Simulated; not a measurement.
# Cu4Ge2O8, r2SCAN: a self-consistent calculation at fixed positions

Program: an electronic-structure code (development build), plane waves with its own PAW datasets. The cell matches entry 1524532 of the Crystallography Open Database, at 0.978 times its volume per atom.

## Input

Lengths are in Å, energies in eV and positions fractional. Keys for the starting density, mixing and convergence are left out.

```yaml
crystal:
  lattice:
    - [-2.77609586, 2.77609586, 4.66322557]
    - [2.77609586, -2.77609586, 4.66322557]
    - [2.77609586, 2.77609586, -4.66322557]
  atoms:
    - { symbol: Cu, position: [0.875, 0.625, 0.25], spin: 1.0 }
    - { symbol: Cu, position: [0.375, 0.625, 0.25], spin: 1.0 }
    - { symbol: Cu, position: [0.375, 0.625, 0.75], spin: 1.0 }
    - { symbol: Cu, position: [0.375, 0.125, 0.75], spin: 1.0 }
    - { symbol: Ge, position: [0.0, 0.0, 0.0] }
    - { symbol: Ge, position: [0.75, 0.25, 0.5] }
    - { symbol: O, position: [0.6, 0.359, 0.241] }
    - { symbol: O, position: [0.109, 0.368, 0.259] }
    - { symbol: O, position: [0.118, 0.359, 0.759] }
    - { symbol: O, position: [0.109, 0.85, 0.741] }
    - { symbol: O, position: [0.15, 0.891, 0.259] }
    - { symbol: O, position: [0.641, 0.4, 0.759] }
    - { symbol: O, position: [0.632, 0.891, 0.741] }
    - { symbol: O, position: [0.641, 0.882, 0.241] }
kpoints:
  mp_grid: { grid: [4, 4, 5], shift: [0.0, 0.0, 0.5] }
magnetization:
  spin_polarized: true
scf:
  occupations: { method: cold, width: 0.0874 }
hamiltonian:
  pseudopotentials: { kind: paw }
  xc: r2scan
basis:
  ecutwfc: 500
```

## Result

- Free energy: -39674.9283 eV per cell, -2833.9235 eV per atom (its zero depends on the PAW datasets)
- Energy extrapolated to zero smearing: -39674.9283 eV per cell
- Valence electrons: 152
- k-points at the start of the run: 27
- Spin: collinear
- Total spin moment of the cell: about 4.0 μB

Electrons near each atom are the smooth valence density's integral over a sphere (radii in Å: Cu 1.40, Ge 1.40, O 0.95). The spheres may overlap, only waves up to 11 Å⁻¹ are summed, and the values aren't ionic charges. The spin moments are the program's own, from other spheres that don't overlap.

| Atom | Electrons | Spin moment, μB |
|---|---|---|
| Cu 1 | 19.15 | 0.70 |
| Cu 2 | 19.15 | 0.69 |
| Cu 3 | 19.15 | 0.69 |
| Cu 4 | 19.15 | 0.70 |
| Ge 5 | 14.90 | 0.01 |
| Ge 6 | 14.90 | 0.01 |
| O 7 | 5.82 | 0.14 |
| O 8 | 5.82 | 0.14 |
| O 9 | 5.82 | 0.14 |
| O 10 | 5.82 | 0.14 |
| O 11 | 5.82 | 0.14 |
| O 12 | 5.82 | 0.14 |
| O 13 | 5.82 | 0.14 |
| O 14 | 5.82 | 0.14 |

Long-wave Fourier components of the smooth valence density, as its integral over the cell times exp(-iG·r), in electrons:

| h k l | d, Å | Re | Im |
|---|---|---|---|
| 1 0 -1 | 4.771 | -11.5 | 11.5 |
| 0 1 0 | 4.771 | -11.5 | 11.5 |
| 0 1 -1 | 4.771 | -11.5 | -11.5 |
| 1 0 0 | 4.771 | -11.5 | -11.5 |
| 0 2 -1 | 3.003 | 18.4 | 0.00 |
| 1 1 -2 | 3.003 | 18.4 | 0.00 |
| 2 0 -1 | 3.003 | 18.4 | 0.00 |
| 1 1 0 | 3.003 | 18.4 | 0.00 |
| 1 -1 1 | 2.776 | 18.2 | 0.00 |
| 1 -1 -1 | 2.776 | 18.2 | 0.00 |
| 2 1 -2 | 2.712 | 32.6 | 32.6 |
| 1 2 -2 | 2.712 | 32.6 | -32.6 |
| 1 2 -1 | 2.712 | 32.6 | 32.6 |
| 2 1 -1 | 2.712 | 32.6 | -32.6 |

This state isn't known to be the ground state.
